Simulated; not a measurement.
# Mn, PBE: a self-consistent calculation at fixed positions

Program: an electronic-structure code (development build), plane waves with its own PAW datasets. The system is an isolated atom, molecule or cluster in a periodic box.

## Input

Lengths are in Å, energies in eV and positions fractional. Keys for the starting density, mixing and convergence are left out.

```yaml
crystal:
  lattice:
    - [9.396083, 0.0, 0.0]
    - [0.0, 8.437973, 0.0]
    - [0.0, 0.0, 8.448254]
  atoms:
    - { symbol: Mn, position: [0.32822, 0.541866, 0.125664] }
kpoints:
  mp_grid: { grid: [1, 1, 1], shift: [0.0, 0.0, 0.0] }
magnetization:
  spin_polarized: false
scf:
  occupations: { method: fermi_dirac }
  lower_state_search: "off"
hamiltonian:
  pseudopotentials: { kind: paw }
  xc: pbe
basis:
  ecutwfc: 420
```

## Result

- Free energy: -3890.7777 eV per cell, -3890.7777 eV per atom (its zero depends on the PAW datasets)
- Energy extrapolated to zero smearing: -3890.3723 eV per cell
- Valence electrons: 15
- k-points at the start of the run: 1
- Spin: not polarised

Electrons near each atom are the smooth valence density's integral over a sphere (radii in Å: Mn 1.40). The spheres may overlap, only waves up to 11 Å⁻¹ are summed, and the values aren't ionic charges.

| Atom | Electrons |
|---|---|
| Mn 1 | 13.68 |

Long-wave Fourier components of the smooth valence density, as its integral over the cell times exp(-iG·r), in electrons:

| h k l | d, Å | Re | Im |
|---|---|---|---|
| 1 0 0 | 9.396 | -6.73 | -12.6 |
| 0 0 1 | 8.448 | 9.92 | -10.0 |
| 0 1 0 | 8.438 | -13.6 | 3.66 |
| 1 0 1 | 6.282 | -12.9 | -3.85 |
| 1 0 -1 | 6.282 | 3.96 | -12.9 |
| 1 1 0 | 6.278 | 9.23 | 9.82 |
| 1 -1 0 | 6.278 | 3.05 | 13.1 |
| 0 1 1 | 5.970 | -6.60 | 11.6 |
| 0 1 -1 | 5.970 | -11.5 | -6.70 |
| 1 1 1 | 5.039 | 12.8 | 0.34 |
| 1 1 -1 | 5.039 | -0.45 | 12.8 |
| 1 -1 1 | 5.039 | 10.9 | 6.72 |
| 1 -1 -1 | 5.039 | -6.82 | 10.8 |
| 2 0 0 | 4.698 | -6.97 | 10.5 |

This state isn't known to be the ground state.
